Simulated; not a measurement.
# Sr2Ni2O4, BLYP: a self-consistent calculation at fixed positions

Program: an electronic-structure code (development build), plane waves with its own PAW datasets. The cell is strained, with displaced atoms. It was generated, and needn't be a real material.

## Input

Lengths are in Å, energies in eV and positions fractional. Keys for the starting density, mixing and convergence are left out.

```yaml
crystal:
  lattice:
    - [3.556937, -0.013655, -0.005384]
    - [1.809665, -8.291039, -0.031112]
    - [0.005886, -0.013601, -3.828129]
  atoms:
    - { symbol: Sr, position: [0.331655, 0.324689, 0.764366] }
    - { symbol: Sr, position: [0.694526, 0.669234, 0.279906] }
    - { symbol: Ni, position: [0.075616, 0.878105, 0.697922] }
    - { symbol: Ni, position: [0.983382, 0.122732, 0.253891] }
    - { symbol: O, position: [0.923962, 0.107708, 0.770265] }
    - { symbol: O, position: [0.032619, 0.893139, 0.21072] }
    - { symbol: O, position: [0.156377, 0.661422, 0.745716] }
    - { symbol: O, position: [0.825967, 0.35243, 0.205416] }
kpoints:
  mp_grid: { grid: [5, 2, 5], shift: [0.0, 0.5, 0.5] }
magnetization:
  spin_polarized: false
scf:
  occupations: { method: fermi_dirac }
  lower_state_search: "off"
hamiltonian:
  pseudopotentials: { kind: paw }
  xc: blyp
basis:
  ecutwfc: 420
```

## Result

- Free energy: -21091.9252 eV per cell, -2636.4906 eV per atom (its zero depends on the PAW datasets)
- Energy extrapolated to zero smearing: -21091.8622 eV per cell
- Valence electrons: 80
- k-points at the start of the run: 25
- Spin: not polarised

Electrons near each atom are the smooth valence density's integral over a sphere (radii in Å: Sr 1.40, Ni 1.38, O 0.95). The spheres may overlap, only waves up to 11 Å⁻¹ are summed, and the values aren't ionic charges.

| Atom | Electrons |
|---|---|
| Sr 1 | 8.16 |
| Sr 2 | 8.15 |
| Ni 3 | 18.43 |
| Ni 4 | 18.21 |
| O 5 | 5.71 |
| O 6 | 5.70 |
| O 7 | 5.70 |
| O 8 | 5.67 |

Long-wave Fourier components of the smooth valence density, as its integral over the cell times exp(-iG·r), in electrons:

| h k l | d, Å | Re | Im |
|---|---|---|---|
| 0 1 0 | 8.284 | 19.0 | 0.03 |
| 0 2 0 | 4.142 | -7.66 | 0.04 |
| 0 0 1 | 3.828 | -2.57 | -0.41 |
| 0 1 1 | 3.484 | -14.6 | -5.22 |
| 1 1 0 | 3.483 | 31.6 | -3.08 |
| 1 0 0 | 3.472 | 36.4 | -3.14 |
| 0 1 -1 | 3.466 | 9.31 | -5.12 |
| 1 2 0 | 3.001 | 13.3 | -1.12 |
| 1 -1 0 | 2.980 | 17.7 | -3.55 |
| 0 2 1 | 2.821 | -16.4 | -2.14 |
| 0 2 -1 | 2.802 | 16.5 | -0.18 |
| 0 3 0 | 2.761 | -4.42 | -0.45 |
| 1 1 1 | 2.582 | -23.9 | 1.36 |
| 1 0 1 | 2.574 | 15.8 | -0.33 |

This state isn't known to be the ground state.
